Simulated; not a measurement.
# N12Mo4, PBE: a self-consistent calculation at fixed positions

Program: an electronic-structure code (development build), plane waves with its own PAW datasets. The cell is a known structure type with other elements put in, then strained and with its atoms displaced. It was generated, and needn't be a real material.

## Input

Lengths are in Å, energies in eV and positions fractional. Keys for the starting density, mixing and convergence are left out.

```yaml
crystal:
  lattice:
    - [14.38695, 0.038843, -0.213763]
    - [0.010379, 3.829431, -0.012029]
    - [-0.061137, -0.012876, 3.939424]
  atoms:
    - { symbol: "N", position: [0.100756, 0.249174, 0.546252] }
    - { symbol: "N", position: [0.399374, 0.736243, 0.070967] }
    - { symbol: "N", position: [0.598056, 0.26481, 0.958563] }
    - { symbol: "N", position: [0.900944, 0.747757, 0.451808] }
    - { symbol: "N", position: [0.233486, 0.262904, 0.001202] }
    - { symbol: "N", position: [0.258598, 0.740772, 0.488035] }
    - { symbol: "N", position: [0.730833, 0.301398, 0.489546] }
    - { symbol: "N", position: [0.765555, 0.728994, 0.963355] }
    - { symbol: "N", position: [0.432646, 0.283435, 0.519525] }
    - { symbol: "N", position: [0.069252, 0.72012, 0.026824] }
    - { symbol: "N", position: [0.936471, 0.248826, 0.97351] }
    - { symbol: "N", position: [0.572606, 0.751457, 0.483669] }
    - { symbol: Mo, position: [0.101924, 0.225025, 0.079213] }
    - { symbol: Mo, position: [0.402791, 0.754695, 0.567335] }
    - { symbol: Mo, position: [0.599986, 0.267975, 0.389009] }
    - { symbol: Mo, position: [0.912255, 0.775083, 0.902911] }
kpoints:
  mp_grid: { grid: [2, 5, 5], shift: [0.0, 0.5, 0.0] }
magnetization:
  spin_polarized: false
scf:
  occupations: { method: fermi_dirac }
  lower_state_search: "off"
hamiltonian:
  pseudopotentials: { kind: paw }
  xc: pbe
basis:
  ecutwfc: 420
```

## Result

- Free energy: -24409.2578 eV per cell, -1525.5786 eV per atom (its zero depends on the PAW datasets)
- Energy extrapolated to zero smearing: -24409.0202 eV per cell
- Valence electrons: 116
- k-points at the start of the run: 26
- Spin: not polarised

Electrons near each atom are the smooth valence density's integral over a sphere (radii in Å: N 1.02, Mo 1.40). The spheres may overlap, only waves up to 11 Å⁻¹ are summed, and the values aren't ionic charges.

| Atom | Electrons |
|---|---|
| N 1 | 4.74 |
| N 2 | 4.70 |
| N 3 | 4.94 |
| N 4 | 4.79 |
| N 5 | 4.40 |
| N 6 | 4.27 |
| N 7 | 4.41 |
| N 8 | 4.22 |
| N 9 | 4.82 |
| N 10 | 4.82 |
| N 11 | 4.84 |
| N 12 | 4.76 |
| Mo 13 | 13.46 |
| Mo 14 | 13.24 |
| Mo 15 | 13.77 |
| Mo 16 | 13.45 |

Long-wave Fourier components of the smooth valence density, as its integral over the cell times exp(-iG·r), in electrons:

| h k l | d, Å | Re | Im |
|---|---|---|---|
| 1 0 0 | 14.382 | 0.55 | -0.94 |
| 2 0 0 | 7.191 | 16.8 | -2.04 |
| 3 0 0 | 4.794 | 1.64 | 0.80 |
| 0 0 1 | 3.938 | -0.12 | -1.69 |
| 0 1 0 | 3.829 | -2.41 | 0.13 |
| 1 0 -1 | 3.828 | 30.2 | -3.74 |
| 1 0 1 | 3.769 | 27.8 | 2.78 |
| 1 1 0 | 3.705 | 3.85 | -0.93 |
| 1 -1 0 | 3.696 | 3.55 | -1.83 |
| 4 0 0 | 3.595 | -27.4 | 3.86 |
| 2 0 -1 | 3.499 | 15.4 | -2.06 |
| 2 0 1 | 3.411 | -13.3 | -1.69 |
| 2 1 0 | 3.387 | -35.1 | 2.31 |
| 2 -1 0 | 3.373 | 38.3 | 0.09 |

This state isn't known to be the ground state.
